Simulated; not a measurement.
# I3CsGeScMgBa2O6, BLYP: a self-consistent calculation at fixed positions

Program: an electronic-structure code (development build), plane waves with its own PAW datasets. The cell is a stack of two films. It was generated, and needn't be a real material.

## Input

Lengths are in Å, energies in eV and positions fractional. Keys for the starting density, mixing and convergence are left out.

```yaml
crystal:
  lattice:
    - [5.782378, 0.038028, 0.018432]
    - [0.032977, -5.902818, -0.024903]
    - [0.03357, 0.045775, 10.765235]
  atoms:
    - { symbol: I, position: [0.708128, 0.531765, 0.138035] }
    - { symbol: I, position: [0.728846, 0.008153, 0.425044] }
    - { symbol: I, position: [0.223233, 0.518278, 0.437093] }
    - { symbol: Cs, position: [0.232845, 0.999445, 0.144739] }
    - { symbol: Ge, position: [0.759835, 0.537683, 0.45179] }
    - { symbol: Sc, position: [0.573331, 0.593294, 0.672613] }
    - { symbol: Mg, position: [0.066259, 0.102251, 0.671657] }
    - { symbol: Ba, position: [0.571987, 0.09104, 0.863708] }
    - { symbol: Ba, position: [0.054781, 0.602526, 0.853261] }
    - { symbol: O, position: [0.33239, 0.825318, 0.671928] }
    - { symbol: O, position: [0.798178, 0.828066, 0.66682] }
    - { symbol: O, position: [0.796027, 0.347829, 0.668083] }
    - { symbol: O, position: [0.337168, 0.340584, 0.671962] }
    - { symbol: O, position: [0.552213, 0.582365, 0.842179] }
    - { symbol: O, position: [0.073967, 0.110005, 0.872761] }
kpoints:
  mp_grid: { grid: [3, 3, 2], shift: [0.5, 0.0, 0.5] }
magnetization:
  spin_polarized: false
scf:
  occupations: { method: fermi_dirac }
  lower_state_search: "off"
hamiltonian:
  pseudopotentials: { kind: paw }
  xc: blyp
basis:
  ecutwfc: 420
```

## Result

- Free energy: -52016.5295 eV per cell, -3467.7686 eV per atom (its zero depends on the PAW datasets)
- Energy extrapolated to zero smearing: -52016.2990 eV per cell
- Valence electrons: 151
- k-points at the start of the run: 9
- Spin: not polarised

Electrons near each atom are the smooth valence density's integral over a sphere (radii in Å: I 1.40, Cs 1.40, Ge 1.40, Sc 1.40, Mg 1.40, Ba 1.40, O 0.95). The spheres may overlap, only waves up to 11 Å⁻¹ are summed, and the values aren't ionic charges.

| Atom | Electrons |
|---|---|
| I 1 | 15.10 |
| I 2 | 15.07 |
| I 3 | 15.09 |
| Cs 4 | 6.67 |
| Ge 5 | 12.57 |
| Sc 6 | 11.19 |
| Mg 7 | 9.16 |
| Ba 8 | 7.34 |
| Ba 9 | 7.35 |
| O 10 | 5.56 |
| O 11 | 5.60 |
| O 12 | 5.61 |
| O 13 | 5.54 |
| O 14 | 5.63 |
| O 15 | 5.52 |

Long-wave Fourier components of the smooth valence density, as its integral over the cell times exp(-iG·r), in electrons:

| h k l | d, Å | Re | Im |
|---|---|---|---|
| 0 0 1 | 10.765 | -28.9 | 25.3 |
| 0 1 0 | 5.903 | -21.7 | 6.77 |
| 1 0 0 | 5.782 | -4.42 | 21.7 |
| 0 0 2 | 5.382 | -2.80 | -0.89 |
| 0 1 -1 | 5.194 | 4.78 | -8.83 |
| 0 1 1 | 5.157 | 10.2 | 3.13 |
| 1 0 1 | 5.107 | 7.40 | -7.51 |
| 1 0 -1 | 5.081 | -10.6 | -6.37 |
| 1 -1 0 | 4.133 | 17.9 | -0.19 |
| 1 1 0 | 4.129 | 4.30 | -16.6 |
| 0 1 -2 | 3.994 | -7.75 | -3.11 |
| 0 1 2 | 3.961 | -4.88 | 4.75 |
| 1 0 2 | 3.952 | 5.56 | 11.0 |
| 1 0 -2 | 3.927 | 2.29 | 1.02 |

This state isn't known to be the ground state.
